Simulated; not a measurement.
# B2Na2As4K4, PBEsol: a self-consistent calculation at fixed positions

Program: an electronic-structure code (development build), plane waves with its own PAW datasets. The cell is a known structure type with other elements put in, at an estimated volume. It was generated, and needn't be a real material.

## Input

Lengths are in Å, energies in eV and positions fractional. Keys for the starting density, mixing and convergence are left out.

```yaml
crystal:
  lattice:
    - [0.0, 0.0, 6.504851]
    - [6.662683, 0.0, 0.0]
    - [3.331341, 7.327012, -3.252426]
  atoms:
    - { symbol: B, position: [0.75, 0.5, 0.0] }
    - { symbol: B, position: [0.25, 0.5, 0.0] }
    - { symbol: Na, position: [0.25, 0.0, 0.0] }
    - { symbol: Na, position: [0.75, 0.0, 0.0] }
    - { symbol: As, position: [0.59463, 0.60684, 0.18926] }
    - { symbol: As, position: [0.40537, 0.39316, 0.81074] }
    - { symbol: As, position: [0.90537, 0.7961, 0.81074] }
    - { symbol: As, position: [0.09463, 0.2039, 0.18926] }
    - { symbol: K, position: [0.82584, 0.41583, 0.65168] }
    - { symbol: K, position: [0.17416, 0.58417, 0.34832] }
    - { symbol: K, position: [0.67416, 0.06751, 0.34832] }
    - { symbol: K, position: [0.32584, 0.93249, 0.65168] }
kpoints:
  mp_grid: { grid: [3, 3, 3], shift: [0.0, 0.0, 0.0] }
magnetization:
  spin_polarized: false
scf:
  occupations: { method: methfessel_paxton, width: 0.0675 }
  lower_state_search: "off"
hamiltonian:
  pseudopotentials: { kind: paw }
  xc: pbesol
basis:
  ecutwfc: 420
```

## Result

- Free energy: -28572.8487 eV per cell, -2381.0707 eV per atom (its zero depends on the PAW datasets)
- Energy extrapolated to zero smearing: -28572.8487 eV per cell
- Valence electrons: 120
- k-points at the start of the run: 8
- Spin: not polarised

Electrons near each atom are the smooth valence density's integral over a sphere (radii in Å: B 1.15, Na 1.40, As 1.40, K 1.40). The spheres may overlap, only waves up to 11 Å⁻¹ are summed, and the values aren't ionic charges.

| Atom | Electrons |
|---|---|
| B 1 | 2.11 |
| B 2 | 2.11 |
| Na 3 | 8.36 |
| Na 4 | 8.36 |
| As 5 | 13.93 |
| As 6 | 13.93 |
| As 7 | 13.93 |
| As 8 | 13.93 |
| K 9 | 7.84 |
| K 10 | 7.84 |
| K 11 | 7.84 |
| K 12 | 7.84 |

Long-wave Fourier components of the smooth valence density, as its integral over the cell times exp(-iG·r), in electrons:

| h k l | d, Å | Re | Im |
|---|---|---|---|
| 0 0 1 | 7.327 | 24.6 | 0.00 |
| 0 1 0 | 6.065 | -1.42 | 0.00 |
| 0 1 1 | 6.065 | -1.42 | 0.00 |
| 0 1 -1 | 3.939 | 13.2 | 0.00 |
| 0 1 2 | 3.939 | 13.2 | 0.00 |
| 1 1 -1 | 3.929 | 21.7 | 0.00 |
| 1 -1 0 | 3.929 | 21.7 | 0.00 |
| 1 -1 -2 | 3.929 | -21.7 | 0.00 |
| 1 1 1 | 3.929 | -21.7 | 0.00 |
| 0 0 2 | 3.663 | -23.0 | 0.00 |
| 0 2 1 | 3.331 | -40.3 | 0.00 |
| 2 0 -1 | 3.252 | 47.9 | 0.00 |
| 0 2 0 | 3.033 | 15.1 | 0.00 |
| 0 2 2 | 3.033 | 15.1 | 0.00 |

This state isn't known to be the ground state.
